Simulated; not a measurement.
# Cu3VSe4, PBE: a self-consistent calculation at fixed positions

Program: an electronic-structure code (development build), plane waves with its own PAW datasets. The cell is strained, with displaced atoms. It was generated, and needn't be a real material.

## Input

Lengths are in Å, energies in eV and positions fractional. Keys for the starting density, mixing and convergence are left out.

```yaml
crystal:
  lattice:
    - [5.538525, 0.047487, 0.009946]
    - [0.047487, 5.587669, -0.019218]
    - [0.009946, -0.019218, 5.419087]
  atoms:
    - { symbol: Cu, position: [0.980205, 0.51033, 0.500057] }
    - { symbol: Cu, position: [0.507298, 0.993136, 0.489997] }
    - { symbol: Cu, position: [0.502895, 0.502459, 0.010424] }
    - { symbol: V, position: [0.486457, 0.489426, 0.484287] }
    - { symbol: Se, position: [0.257955, 0.246946, 0.26663] }
    - { symbol: Se, position: [0.2526, 0.754179, 0.716443] }
    - { symbol: Se, position: [0.741613, 0.730311, 0.256467] }
    - { symbol: Se, position: [0.730777, 0.246602, 0.754413] }
kpoints:
  mp_grid: { grid: [3, 3, 4], shift: [0.0, 0.0, 0.0] }
magnetization:
  spin_polarized: false
scf:
  occupations: { method: fermi_dirac }
  lower_state_search: "off"
hamiltonian:
  pseudopotentials: { kind: paw }
  xc: pbe
basis:
  ecutwfc: 420
```

## Result

- Free energy: -44667.5605 eV per cell, -5583.4451 eV per atom (its zero depends on the PAW datasets)
- Energy extrapolated to zero smearing: -44667.5585 eV per cell
- Valence electrons: 134
- k-points at the start of the run: 19
- Spin: not polarised

Electrons near each atom are the smooth valence density's integral over a sphere (radii in Å: Cu 1.40, V 1.40, Se 1.40). The spheres may overlap, only waves up to 11 Å⁻¹ are summed, and the values aren't ionic charges.

| Atom | Electrons |
|---|---|
| Cu 1 | 18.84 |
| Cu 2 | 18.93 |
| Cu 3 | 18.83 |
| V 4 | 12.74 |
| Se 5 | 15.30 |
| Se 6 | 15.25 |
| Se 7 | 15.37 |
| Se 8 | 15.16 |

Long-wave Fourier components of the smooth valence density, as its integral over the cell times exp(-iG·r), in electrons:

| h k l | d, Å | Re | Im |
|---|---|---|---|
| 0 1 0 | 5.587 | -29.3 | 1.29 |
| 1 0 0 | 5.538 | -31.9 | 2.23 |
| 0 0 1 | 5.419 | -32.9 | -3.52 |
| 1 1 0 | 3.967 | -6.30 | -0.54 |
| 0 1 -1 | 3.904 | -6.55 | -5.92 |
| 1 -1 0 | 3.900 | -5.93 | -4.58 |
| 1 0 1 | 3.880 | -6.29 | 4.76 |
| 0 1 1 | 3.876 | -6.08 | -0.09 |
| 1 0 -1 | 3.866 | -6.00 | -0.46 |
| 1 1 -1 | 3.205 | 38.5 | -44.5 |
| 1 1 1 | 3.197 | 33.1 | 42.9 |
| 1 -1 1 | 3.177 | 35.9 | -44.2 |
| 1 -1 -1 | 3.154 | 36.3 | 46.7 |
| 0 2 0 | 2.793 | 8.69 | -2.84 |

This state isn't known to be the ground state.
